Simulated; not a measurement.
# Bi2O6Al2, r2SCAN: a self-consistent calculation at fixed positions

Program: an electronic-structure code (development build), plane waves with its own PAW datasets. The cell is strained, with displaced atoms. It was generated, and needn't be a real material.

## Input

Lengths are in Å, energies in eV and positions fractional. Keys for the starting density, mixing and convergence are left out.

```yaml
crystal:
  lattice:
    - [2.732095, 4.749773, 0.00014]
    - [-2.736737, 4.752454, -0.000593]
    - [0.002157, -3.167626, 4.572495]
  atoms:
    - { symbol: Bi, position: [0.010977, 0.981709, 0.983724] }
    - { symbol: Bi, position: [0.508727, 0.50023, 0.495567] }
    - { symbol: O, position: [0.481173, 0.429735, 0.861566] }
    - { symbol: O, position: [0.940531, 0.476147, 0.885021] }
    - { symbol: O, position: [0.435303, 0.945831, 0.873164] }
    - { symbol: O, position: [0.434322, 0.952594, 0.384961] }
    - { symbol: O, position: [0.920969, 0.013005, 0.38486] }
    - { symbol: O, position: [0.988237, 0.436331, 0.358784] }
    - { symbol: Al, position: [0.21082, 0.24027, 0.681811] }
    - { symbol: Al, position: [0.729619, 0.712092, 0.169017] }
kpoints:
  mp_grid: { grid: [4, 4, 4], shift: [0.0, 0.0, 0.5] }
magnetization:
  spin_polarized: false
scf:
  occupations: { method: fermi_dirac }
  lower_state_search: "off"
hamiltonian:
  pseudopotentials: { kind: paw }
  xc: r2scan
basis:
  ecutwfc: 500
```

## Result

- Free energy: -29320.7512 eV per cell, -2932.0751 eV per atom (its zero depends on the PAW datasets)
- Energy extrapolated to zero smearing: -29320.7512 eV per cell
- Valence electrons: 72
- k-points at the start of the run: 32
- Spin: not polarised

Electrons near each atom are the smooth valence density's integral over a sphere (radii in Å: Bi 1.40, O 0.95, Al 1.40). The spheres may overlap, only waves up to 11 Å⁻¹ are summed, and the values aren't ionic charges.

| Atom | Electrons |
|---|---|
| Bi 1 | 12.52 |
| Bi 2 | 12.57 |
| O 3 | 5.77 |
| O 4 | 5.81 |
| O 5 | 5.75 |
| O 6 | 5.73 |
| O 7 | 5.74 |
| O 8 | 5.77 |
| Al 9 | 3.46 |
| Al 10 | 3.21 |

Long-wave Fourier components of the smooth valence density, as the integral over the cell of the density times exp(-iG·r), in electrons:

| h k l | d, Å | Re | Im |
|---|---|---|---|
| 0 0 1 | 4.572 | -0.20 | 1.05 |
| 1 1 -1 | 4.490 | -0.35 | -0.59 |
| 0 1 0 | 4.481 | 0.17 | -1.06 |
| 1 0 0 | 4.479 | -0.01 | -0.13 |
| 1 1 0 | 3.905 | 10.1 | -7.64 |
| 0 1 -1 | 3.901 | 9.56 | 6.46 |
| 1 0 -1 | 3.898 | 10.1 | 5.10 |
| 1 1 -2 | 2.781 | 8.79 | 3.70 |
| 0 1 1 | 2.778 | 8.10 | -3.51 |
| 1 0 1 | 2.778 | 10.8 | -6.97 |
| 1 2 -1 | 2.742 | 6.46 | 0.73 |
| 2 1 -1 | 2.740 | 6.05 | -4.17 |
| 1 -1 0 | 2.734 | 5.41 | -1.03 |
| 1 1 1 | 2.376 | -1.18 | 1.43 |

This state isn't known to be the ground state.
